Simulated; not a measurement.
# B2O8Ge2Li2, r2SCAN: a self-consistent calculation at fixed positions

Program: an electronic-structure code (development build), plane waves with its own PAW datasets. The cell is a slab in vacuum. It was generated, and needn't be a real material.

## Input

Lengths are in Å, energies in eV and positions fractional. Keys for the starting density, mixing and convergence are left out.

```yaml
crystal:
  lattice:
    - [4.65492, 0.0, 0.0]
    - [2.055143, 3.863903, 0.0]
    - [0.0, 0.0, 23.69474794]
  atoms:
    - { symbol: B, position: [0.445518, 0.443347, 0.47182914] }
    - { symbol: B, position: [0.007115, 0.12882, 0.6365195] }
    - { symbol: O, position: [0.678904, 0.136725, 0.48797489] }
    - { symbol: O, position: [0.252091, 0.800871, 0.64127072] }
    - { symbol: O, position: [0.115675, 0.456267, 0.46405742] }
    - { symbol: O, position: [0.719465, 0.132922, 0.61722258] }
    - { symbol: O, position: [0.469909, 0.68932, 0.43425193] }
    - { symbol: O, position: [0.074366, 0.328622, 0.5857961] }
    - { symbol: O, position: [0.776754, 0.964286, 0.37277821] }
    - { symbol: O, position: [0.34117, 0.674826, 0.53325326] }
    - { symbol: Ge, position: [0.767505, 0.811578, 0.438542] }
    - { symbol: Ge, position: [0.319083, 0.517611, 0.5922312] }
    - { symbol: Li, position: [0.444989, 0.504519, 0.35872929] }
    - { symbol: Li, position: [0.058255, 0.157018, 0.51062281] }
kpoints:
  mp_grid: { grid: [5, 5, 1], shift: [0.5, 0.0, 0.0] }
magnetization:
  spin_polarized: false
scf:
  occupations: { method: fermi_dirac }
  lower_state_search: "off"
hamiltonian:
  pseudopotentials: { kind: paw }
  xc: r2scan
efield:
  axis: 3
  dipole_correction: true
  amplitude: -0.005
basis:
  ecutwfc: 500
```

## Result

- Free energy: -13882.2635 eV per cell, -991.5903 eV per atom (its zero depends on the PAW datasets)
- Energy extrapolated to zero smearing: -13882.2635 eV per cell
- Valence electrons: 88
- k-points at the start of the run: 13
- Spin: not polarised

Electrons near each atom are the smooth valence density's integral over a sphere (radii in Å: B 1.15, O 0.95, Ge 1.40, Li 1.40). The spheres may overlap, only waves up to 11 Å⁻¹ are summed, and the values aren't ionic charges.

| Atom | Electrons |
|---|---|
| B 1 | 5.08 |
| B 2 | 4.51 |
| O 3 | 6.08 |
| O 4 | 6.10 |
| O 5 | 5.94 |
| O 6 | 5.84 |
| O 7 | 6.00 |
| O 8 | 5.87 |
| O 9 | 5.73 |
| O 10 | 6.00 |
| Ge 11 | 15.42 |
| Ge 12 | 15.93 |
| Li 13 | 2.62 |
| Li 14 | 4.03 |

Long-wave Fourier components of the smooth valence density, as the integral over the cell of the density times exp(-iG·r), in electrons:

| h k l | d, Å | Re | Im |
|---|---|---|---|
| 0 0 1 | 23.695 | -74.8 | 6.47 |
| 0 0 2 | 11.847 | 42.2 | -7.84 |
| 0 0 3 | 7.898 | -6.95 | 2.40 |
| 0 0 4 | 5.924 | -15.7 | 7.34 |
| 0 0 5 | 4.739 | 20.5 | -16.6 |
| 1 0 0 | 4.110 | -5.13 | -2.39 |
| 1 0 1 | 4.049 | 19.1 | 3.55 |
| 1 0 -1 | 4.049 | -10.1 | -0.05 |
| 0 0 6 | 3.949 | -12.8 | 21.5 |
| 1 0 2 | 3.883 | -25.8 | -2.74 |
| 1 0 -2 | 3.883 | 20.2 | 2.17 |
| 0 1 0 | 3.864 | -5.74 | 9.63 |
| 1 1 0 | 3.862 | 9.49 | 19.4 |
| 0 1 1 | 3.813 | 12.4 | -12.8 |

This state isn't known to be the ground state.
